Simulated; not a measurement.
# Mg2, a composed functional: a self-consistent calculation at fixed positions

Program: an electronic-structure code (development build), plane waves with its own PAW datasets. The cell is strained, with displaced atoms. It was generated, and needn't be a real material.

## Input

Lengths are in Å, energies in eV and positions fractional. Keys for the starting density, mixing and convergence are left out.

```yaml
crystal:
  lattice:
    - [1.611547, 2.782138, 0.062368]
    - [-1.608958, 2.780643, 0.023851]
    - [0.062539, 0.080824, 5.282503]
  atoms:
    - { symbol: Mg, position: [0.410959, 0.266728, 0.273849] }
    - { symbol: Mg, position: [0.721924, 0.632883, 0.727758] }
kpoints:
  mp_grid: { grid: [6, 6, 4], shift: [0.0, 0.0, 0.0] }
magnetization:
  spin_polarized: false
scf:
  occupations: { method: fermi_dirac }
  lower_state_search: "off"
hamiltonian:
  pseudopotentials: { kind: paw }
  xc: { exchange: r2scan, correlation: pbe }
basis:
  ecutwfc: 500
```

## Result

- Free energy: -3852.6984 eV per cell, -1926.3492 eV per atom (its zero depends on the PAW datasets)
- Energy extrapolated to zero smearing: -3852.6817 eV per cell
- Valence electrons: 20
- k-points at the start of the run: 76
- Spin: not polarised

Electrons near each atom are the smooth valence density's integral over a sphere (radii in Å: Mg 1.40). The spheres may overlap, only waves up to 11 Å⁻¹ are summed, and the values aren't ionic charges.

| Atom | Electrons |
|---|---|
| Mg 1 | 8.83 |
| Mg 2 | 8.83 |

Long-wave Fourier components of the smooth valence density, as its integral over the cell times exp(-iG·r), in electrons:

| h k l | d, Å | Re | Im |
|---|---|---|---|
| 0 0 1 | 5.279 | -2.51 | 0.01 |
| 1 0 0 | 2.787 | -6.98 | 3.09 |
| 0 1 0 | 2.786 | -5.30 | -1.73 |
| 1 1 0 | 2.780 | -7.16 | 0.73 |
| 0 0 2 | 2.640 | -12.7 | 0.13 |
| 1 0 1 | 2.502 | -8.67 | 3.90 |
| 1 1 1 | 2.492 | 11.7 | -1.26 |
| 0 1 -1 | 2.469 | 11.7 | 3.88 |
| 0 1 1 | 2.459 | -10.3 | -3.29 |
| 1 1 -1 | 2.429 | -9.65 | 0.94 |
| 1 0 -1 | 2.429 | 10.5 | -4.60 |
| 1 0 2 | 1.952 | 8.03 | -3.66 |
| 1 1 2 | 1.944 | 3.00 | -0.34 |
| 0 1 -2 | 1.921 | 1.42 | 0.48 |

This state isn't known to be the ground state.
